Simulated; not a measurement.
# YbSi2, a composed functional: a self-consistent calculation at fixed positions

Program: an electronic-structure code (development build), plane waves with its own PAW datasets. The cell matches entry 1541295 of the Crystallography Open Database, at 1.026 times its volume per atom.

## Input

Lengths are in Å, energies in eV and positions fractional. Keys for the starting density, mixing and convergence are left out.

```yaml
crystal:
  lattice:
    - [3.794186, 0.0, 0.0]
    - [-1.897093, 3.28586049, 0.0]
    - [0.0, 0.0, 4.12711904]
  atoms:
    - { symbol: Yb, position: [0.0, 0.0, 0.0] }
    - { symbol: Si, position: [0.3333, 0.6667, 0.5] }
    - { symbol: Si, position: [0.6666, 0.3333, 0.5] }
kpoints:
  mp_grid: { grid: [6, 6, 4], shift: [0.0, 0.0, 0.5] }
magnetization:
  spin_polarized: false
scf:
  occupations: { method: cold, width: 0.2023 }
  lower_state_search: standard
hamiltonian:
  pseudopotentials: { kind: paw }
  xc: { exchange: r2scan, correlation: pbe }
basis:
  ecutwfc: 500
```

## Result

- Free energy: -15083.1901 eV per cell, -5027.7300 eV per atom (its zero depends on the PAW datasets)
- Energy extrapolated to zero smearing: -15083.1887 eV per cell
- Valence electrons: 32
- k-points at the start of the run: 26
- Spin: not polarised

Electrons near each atom are the smooth valence density's integral over a sphere (radii in Å: Yb 1.40, Si 1.40). The spheres may overlap, only waves up to 11 Å⁻¹ are summed, and the values aren't ionic charges.

| Atom | Electrons |
|---|---|
| Yb 1 | 22.18 |
| Si 2 | 4.02 |
| Si 3 | 4.02 |

Long-wave Fourier components of the smooth valence density, as its integral over the cell times exp(-iG·r), in electrons:

| h k l | d, Å | Re | Im |
|---|---|---|---|
| 0 0 1 | 4.127 | 15.1 | 0.00 |
| 1 0 0 | 3.286 | 15.9 | 0.00 |
| 1 -1 0 | 3.286 | 15.9 | 0.00 |
| 0 1 0 | 3.286 | 15.9 | 0.00 |
| 1 0 1 | 2.571 | 15.5 | 0.00 |
| 1 0 -1 | 2.571 | 15.5 | 0.00 |
| 1 -1 1 | 2.571 | 15.5 | 0.00 |
| 1 -1 -1 | 2.571 | 15.5 | 0.00 |
| 0 1 1 | 2.571 | 15.5 | 0.00 |
| 0 1 -1 | 2.571 | 15.5 | 0.00 |
| 0 0 2 | 2.064 | 12.4 | 0.00 |
| 2 -1 0 | 1.897 | 11.0 | 0.00 |
| 1 1 0 | 1.897 | 11.0 | 0.00 |
| 1 -2 0 | 1.897 | 11.0 | 0.00 |

This state isn't known to be the ground state.
